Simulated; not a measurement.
# Pr2Rb2O4, PBE +U with spin-orbit coupling: a self-consistent calculation at fixed positions

Program: an electronic-structure code (development build), plane waves with its own PAW datasets. The cell is a known structure type with other elements put in, at an estimated volume. It was generated, and needn't be a real material.

## Input

Lengths are in Å, energies in eV and positions fractional. Keys for the starting density, mixing and convergence are left out.

```yaml
crystal:
  lattice:
    - [1.809042, 3.133352, 0.0]
    - [-1.809042, 3.133352, 0.0]
    - [0.0, -4.177802, 12.98188]
  atoms:
    - { symbol: Pr, position: [0.5, 0.5, 0.25], spin: 2, spin_axis: [0.0, -0.30635, 0.95192] }
    - { symbol: Pr, position: [0.5, 0.5, 0.75], spin: -2, spin_axis: [0.0, -0.30635, 0.95192] }
    - { symbol: Rb, position: [0.0, 0.0, 0.0] }
    - { symbol: Rb, position: [0.0, 0.0, 0.5] }
    - { symbol: O, position: [0.22, 0.22, 0.33] }
    - { symbol: O, position: [0.22, 0.22, 0.83] }
    - { symbol: O, position: [0.78, 0.78, 0.17] }
    - { symbol: O, position: [0.78, 0.78, 0.67] }
kpoints:
  mp_grid: { grid: [6, 6, 2], shift: [0.0, 0.0, 0.0] }
magnetization:
  noncollinear: true
  spin_orbit: true
scf:
  occupations: { method: fermi_dirac, width: 0.0112 }
hamiltonian:
  pseudopotentials: { kind: paw_fr }
  xc: pbe
  hubbard:
    projectors: all-electron-ortho-atomic
    sites: [{ species: Pr, l: f, u_eff: 5.38 }]
basis:
  ecutwfc: 420
```

## Result

- Free energy: -22695.7664 eV per cell, -2836.9708 eV per atom (its zero depends on the PAW datasets)
- Energy extrapolated to zero smearing: -22695.7664 eV per cell
- Valence electrons: 68
- k-points at the start of the run: 26
- Spin: spinor wavefunctions
- Total spin moment of the cell: about (0.0, 0.0, 0.0) μB

Electrons near each atom are the smooth valence density's integral over a sphere (radii in Å: Pr 1.40, Rb 1.40, O 0.95). The spheres may overlap, only waves up to 11 Å⁻¹ are summed, and the values aren't ionic charges. The spin moments are the program's own, under a smooth weight round each atom that overlaps its neighbours', so an atom can show some of a neighbour's spin and they needn't add up to the total.

| Atom | Electrons | Spin moment (x, y, z), μB |
|---|---|---|
| Pr 1 | 10.62 | 0.00, -0.55, 1.52 |
| Pr 2 | 10.62 | 0.00, 0.55, -1.52 |
| Rb 3 | 7.50 | 0.00, 0.00, 0.00 |
| Rb 4 | 7.50 | 0.00, 0.00, 0.00 |
| O 5 | 5.69 | 0.00, -0.01, 0.03 |
| O 6 | 5.69 | 0.00, 0.01, -0.03 |
| O 7 | 5.69 | 0.00, -0.01, 0.03 |
| O 8 | 5.69 | 0.00, 0.01, -0.03 |

Eigenvalues of the Hubbard occupation matrices (spin and orbital together):

- Pr 1 4f: 0.00 0.01 0.01 0.01 0.02 0.02 0.02 0.02 0.03 0.03 0.04 0.05 0.99 0.99
- Pr 2 4f: 0.00 0.01 0.01 0.01 0.02 0.02 0.02 0.02 0.03 0.03 0.04 0.05 0.99 0.99

Long-wave Fourier components of the smooth valence density, as its integral over the cell times exp(-iG·r), in electrons:

| h k l | d, Å | Re | Im |
|---|---|---|---|
| 0 0 2 | 6.491 | -19.0 | 0.00 |
| 0 0 4 | 3.245 | 13.3 | 0.00 |
| 0 1 0 | 3.094 | 0.45 | 0.00 |
| 1 0 0 | 3.094 | 0.45 | 0.00 |
| 1 1 -2 | 3.094 | 0.44 | 0.00 |
| 0 1 -2 | 2.983 | 2.44 | 0.00 |
| 1 0 -2 | 2.983 | 2.44 | 0.00 |
| 1 1 0 | 2.983 | 2.49 | 0.00 |
| 0 1 2 | 2.635 | 28.5 | 0.00 |
| 1 0 2 | 2.635 | 28.5 | 0.00 |
| 1 1 -4 | 2.635 | 28.5 | 0.00 |
| 0 1 -4 | 2.441 | 10.4 | 0.00 |
| 1 0 -4 | 2.441 | 10.4 | 0.00 |
| 1 1 2 | 2.441 | 10.3 | 0.00 |

This state isn't known to be the ground state. An open f shell has many self-consistent states, and a run often ends in a higher one.
